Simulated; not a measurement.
# Cs2Sm2CuMnSe6, PBE: a self-consistent calculation at fixed positions

Program: an electronic-structure code (development build), plane waves with its own PAW datasets. The cell is a crystal's, with a point defect. It was generated, and needn't be a real material.

## Input

Lengths are in Å, energies in eV and positions fractional. Keys for the starting density, mixing and convergence are left out.

```yaml
crystal:
  lattice:
    - [4.209513, -0.03945, 0.05286]
    - [2.177491, -7.80834, 0.093317]
    - [-0.139205, 0.095537, -11.547462]
  atoms:
    - { symbol: Cs, position: [0.727883, 0.532683, 0.754007] }
    - { symbol: Cs, position: [0.262725, 0.47207, 0.252651] }
    - { symbol: Sm, position: [0.997007, 0.99387, 0.004231] }
    - { symbol: Sm, position: [0.991201, 0.0049, 0.5056] }
    - { symbol: Cu, position: [0.478304, 0.068728, 0.754816] }
    - { symbol: Mn, position: [0.546423, 0.919165, 0.24868] }
    - { symbol: Se, position: [0.376129, 0.240015, 0.944463] }
    - { symbol: Se, position: [0.616374, 0.755631, 0.444607] }
    - { symbol: Se, position: [0.614654, 0.765087, 0.065013] }
    - { symbol: Se, position: [0.384004, 0.239121, 0.550549] }
    - { symbol: Se, position: [0.046343, 0.895123, 0.748778] }
    - { symbol: Se, position: [0.940389, 0.113614, 0.246654] }
kpoints:
  mp_grid: { grid: [5, 3, 2], shift: [0.5, 0.5, 0.0] }
magnetization:
  spin_polarized: false
scf:
  occupations: { method: fermi_dirac }
  lower_state_search: "off"
hamiltonian:
  pseudopotentials: { kind: paw }
  xc: pbe
basis:
  ecutwfc: 420
```

## Result

- Free energy: -71173.1493 eV per cell, -5931.0958 eV per atom (its zero depends on the PAW datasets)
- Energy extrapolated to zero smearing: -71172.3169 eV per cell
- Valence electrons: 180
- k-points at the start of the run: 16
- Spin: not polarised

Electrons near each atom are the smooth valence density's integral over a sphere (radii in Å: Cs 1.40, Sm 1.40, Cu 1.40, Mn 1.40, Se 1.40). The spheres may overlap, only waves up to 11 Å⁻¹ are summed, and the values aren't ionic charges.

| Atom | Electrons |
|---|---|
| Cs 1 | 6.69 |
| Cs 2 | 6.69 |
| Sm 3 | 13.66 |
| Sm 4 | 13.65 |
| Cu 5 | 18.37 |
| Mn 6 | 14.23 |
| Se 7 | 15.00 |
| Se 8 | 14.98 |
| Se 9 | 15.08 |
| Se 10 | 15.01 |
| Se 11 | 15.08 |
| Se 12 | 15.01 |

Long-wave Fourier components of the smooth valence density, as its integral over the cell times exp(-iG·r), in electrons:

| h k l | d, Å | Re | Im |
|---|---|---|---|
| 0 0 1 | 11.544 | 0.44 | 2.92 |
| 0 1 0 | 7.787 | 69.8 | -1.16 |
| 0 1 -1 | 6.505 | -12.0 | -4.51 |
| 0 1 1 | 6.407 | 14.7 | 5.07 |
| 0 0 2 | 5.772 | -2.77 | -1.61 |
| 0 1 -2 | 4.674 | -12.1 | 2.06 |
| 0 1 2 | 4.601 | -8.15 | -2.76 |
| 1 1 0 | 4.081 | -19.1 | 2.94 |
| 1 0 0 | 4.044 | -20.5 | 2.46 |
| 0 2 0 | 3.893 | 1.29 | -2.47 |
| 1 1 -1 | 3.882 | 18.1 | 3.31 |
| 0 0 3 | 3.848 | -5.41 | -5.56 |
| 1 0 -1 | 3.839 | -16.3 | 2.65 |
| 1 1 1 | 3.814 | -19.8 | -2.77 |

This state isn't known to be the ground state.
